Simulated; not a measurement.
# Ru2Si2Gd2, a composed functional: a self-consistent calculation at fixed positions

Program: an electronic-structure code (development build), plane waves with its own PAW datasets. The cell matches entry 1536480 of the Crystallography Open Database, at 1.008 times its volume per atom.

## Input

Lengths are in Å, energies in eV and positions fractional. Keys for the starting density, mixing and convergence are left out.

```yaml
crystal:
  lattice:
    - [4.184163, 0.0, 0.0]
    - [0.0, 4.184163, 0.0]
    - [0.0, 0.0, 6.603617]
  atoms:
    - { symbol: Ru, position: [0.75, 0.25, 0.0] }
    - { symbol: Ru, position: [0.25, 0.75, 0.0] }
    - { symbol: Si, position: [0.25, 0.25, 0.175] }
    - { symbol: Si, position: [0.75, 0.75, 0.825] }
    - { symbol: Gd, position: [0.25, 0.25, 0.679] }
    - { symbol: Gd, position: [0.75, 0.75, 0.321] }
kpoints:
  mp_grid: { grid: [3, 3, 2], shift: [0, 0, 0] }
magnetization:
  spin_polarized: false
scf:
  occupations: { method: fermi_dirac, width: 0.093 }
hamiltonian:
  pseudopotentials: { kind: paw }
  xc: { exchange: pbe, correlation: pbe, exx: { coeff: 0.161 } }
basis:
  ecutwfc: 420
```

## Result

The hybrid ran on the mesh above. Its free energy and density were then corrected to a 4×4×3 mesh, by adding the change that a PBE run showed between the two meshes.

- Free energy: -31684.0645 eV per cell, -5280.6774 eV per atom (its zero depends on the PAW datasets)
- Valence electrons: 76
- Spin: not polarised

Electrons near each atom are the smooth valence density's integral over a sphere (radii in Å: Ru 1.40, Si 1.40, Gd 1.40). The spheres may overlap, only waves up to 11 Å⁻¹ are summed, and the values aren't ionic charges.

| Atom | Electrons |
|---|---|
| Ru 1 | 15.58 |
| Ru 2 | 15.58 |
| Si 3 | 3.90 |
| Si 4 | 3.90 |
| Gd 5 | 15.96 |
| Gd 6 | 15.96 |

Long-wave Fourier components of the smooth valence density, as its integral over the cell times exp(-iG·r), in electrons:

| h k l | d, Å | Re | Im |
|---|---|---|---|
| 0 0 1 | 6.604 | 18.0 | 0.00 |
| 0 1 1 | 3.534 | 18.7 | 0.00 |
| 0 1 -1 | 3.534 | -18.7 | 0.00 |
| 1 0 1 | 3.534 | 18.7 | 0.00 |
| 1 0 -1 | 3.534 | -18.7 | 0.00 |
| 0 0 2 | 3.302 | 4.84 | 0.00 |
| 1 1 0 | 2.959 | -3.92 | 0.00 |
| 1 -1 0 | 2.959 | 3.92 | 0.00 |
| 1 1 1 | 2.700 | 25.1 | 0.00 |
| 1 1 -1 | 2.700 | 25.1 | 0.00 |
| 1 -1 1 | 2.700 | -25.1 | 0.00 |
| 1 -1 -1 | 2.700 | -25.1 | 0.00 |
| 0 1 2 | 2.592 | -15.4 | 0.00 |
| 0 1 -2 | 2.592 | 15.4 | 0.00 |

This state isn't known to be the ground state.
